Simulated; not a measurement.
# Pt2Si2Yb, HSE06: a self-consistent calculation at fixed positions

Program: an electronic-structure code (development build), plane waves with its own PAW datasets. The cell is strained, with displaced atoms. It was generated, and needn't be a real material.

## Input

Lengths are in Å, energies in eV and positions fractional. Keys for the starting density, mixing and convergence are left out.

```yaml
crystal:
  lattice:
    - [0.088251, 4.015021, -0.029613]
    - [4.044745, 0.088251, -0.05363]
    - [2.130958, 2.08723, -5.07682]
  atoms:
    - { symbol: Pt, position: [0.674906, 0.192436, 0.591087], spin: 0.0 }
    - { symbol: Pt, position: [0.214888, 0.782209, 0.521584], spin: 0.0 }
    - { symbol: Si, position: [0.41018, 0.320439, 0.262091], spin: 0.0 }
    - { symbol: Si, position: [0.711219, 0.640092, 0.743981], spin: 0.0 }
    - { symbol: Yb, position: [0.053291, 0.044826, 0.994421], spin: 1.0 }
kpoints:
  mp_grid: { grid: [3, 3, 2], shift: [0, 0, 0] }
magnetization:
  spin_polarized: true
scf:
  occupations: { method: fermi_dirac }
hamiltonian:
  pseudopotentials: { kind: paw }
  xc: hse06
basis:
  ecutwfc: 420
```

## Result

The hybrid ran on the mesh above. Its free energy and density were then corrected to a 5×5×4 mesh, by adding the change that a PBE run showed between the two meshes.

- Free energy: -40117.3814 eV per cell, -8023.4763 eV per atom (its zero depends on the PAW datasets)
- Valence electrons: 68
- k-points at the start of the run: 10
- Spin: collinear, with every site's spin moment under 0.01 μB

Electrons near each atom are the smooth valence density's integral over a sphere (radii in Å: Pt 1.40, Si 1.40, Yb 1.40). The spheres may overlap, only waves up to 11 Å⁻¹ are summed, and the values aren't ionic charges.

| Atom | Electrons |
|---|---|
| Pt 1 | 17.62 |
| Pt 2 | 17.80 |
| Si 3 | 3.99 |
| Si 4 | 5.46 |
| Yb 5 | 22.26 |

Long-wave Fourier components of the smooth valence density, as its integral over the cell times exp(-iG·r), in electrons:

| h k l | d, Å | Re | Im |
|---|---|---|---|
| 0 0 1 | 5.034 | -7.00 | 10.9 |
| 0 1 1 | 3.784 | 13.5 | -4.41 |
| 1 0 1 | 3.744 | 12.7 | -4.39 |
| 0 1 0 | 3.717 | 23.1 | -4.82 |
| 1 0 0 | 3.709 | 12.5 | -6.40 |
| 1 1 1 | 2.911 | -5.40 | -11.0 |
| 1 -1 0 | 2.787 | -2.11 | -7.06 |
| 0 1 2 | 2.615 | 13.3 | -1.38 |
| 1 0 2 | 2.591 | 20.6 | -6.37 |
| 1 0 -1 | 2.557 | 19.5 | -1.76 |
| 1 1 2 | 2.551 | 30.6 | -12.8 |
| 0 1 -1 | 2.550 | 7.12 | -8.24 |
| 0 0 2 | 2.517 | 25.8 | -9.55 |
| 1 1 0 | 2.490 | 26.3 | -1.53 |

This state isn't known to be the ground state.
